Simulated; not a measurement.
# Sb3Ti2Hg, r2SCAN: a self-consistent calculation at fixed positions

Program: an electronic-structure code (development build), plane waves with its own PAW datasets. The cell is a known structure type with other elements put in, at an estimated volume. It was generated, and needn't be a real material.

## Input

Lengths are in Å, energies in eV and positions fractional. Keys for the starting density, mixing and convergence are left out.

```yaml
crystal:
  lattice:
    - [4.067664, 0.0, 0.0]
    - [0.0, 4.067664, 0.0]
    - [0.0, 0.0, 8.961446]
  atoms:
    - { symbol: Sb, position: [0.0, 0.5, 0.3835] }
    - { symbol: Sb, position: [0.5, 0.0, 0.6165] }
    - { symbol: Ti, position: [0.0, 0.5, 0.7315] }
    - { symbol: Ti, position: [0.5, 0.0, 0.2685] }
    - { symbol: Sb, position: [0.5, 0.5, 0.0] }
    - { symbol: Hg, position: [0.0, 0.0, 0.0] }
kpoints:
  mp_grid: { grid: [5, 5, 2], shift: [0.5, 0.5, 0.5] }
magnetization:
  spin_polarized: false
scf:
  occupations: { method: fermi_dirac }
  lower_state_search: "off"
hamiltonian:
  pseudopotentials: { kind: paw }
  xc: r2scan
basis:
  ecutwfc: 500
```

## Result

- Free energy: -38334.8234 eV per cell, -6389.1372 eV per atom (its zero depends on the PAW datasets)
- Energy extrapolated to zero smearing: -38334.7349 eV per cell
- Valence electrons: 89
- k-points at the start of the run: 6
- Spin: not polarised

Electrons near each atom are the smooth valence density's integral over a sphere (radii in Å: Sb 1.40, Ti 1.40, Hg 1.40). The spheres may overlap, only waves up to 11 Å⁻¹ are summed, and the values aren't ionic charges.

| Atom | Electrons |
|---|---|
| Sb 1 | 13.05 |
| Sb 2 | 13.05 |
| Ti 3 | 10.50 |
| Ti 4 | 10.50 |
| Sb 5 | 13.13 |
| Hg 6 | 18.70 |

Long-wave Fourier components of the smooth valence density, as its integral over the cell times exp(-iG·r), in electrons:

| h k l | d, Å | Re | Im |
|---|---|---|---|
| 0 0 1 | 8.961 | 9.39 | 0.00 |
| 0 0 2 | 4.481 | 11.9 | 0.00 |
| 0 1 0 | 4.068 | 4.31 | 0.00 |
| 1 0 0 | 4.068 | 4.31 | 0.00 |
| 0 1 1 | 3.704 | 4.15 | -2.69 |
| 0 1 -1 | 3.704 | 4.15 | 2.69 |
| 1 0 1 | 3.704 | 4.15 | 2.69 |
| 1 0 -1 | 3.704 | 4.15 | -2.69 |
| 0 1 2 | 3.012 | 3.64 | -14.3 |
| 0 1 -2 | 3.012 | 3.64 | 14.3 |
| 1 0 2 | 3.012 | 3.64 | 14.3 |
| 1 0 -2 | 3.012 | 3.64 | -14.3 |
| 0 0 3 | 2.987 | 36.5 | 0.00 |
| 1 1 0 | 2.876 | -10.3 | 0.00 |

This state isn't known to be the ground state.
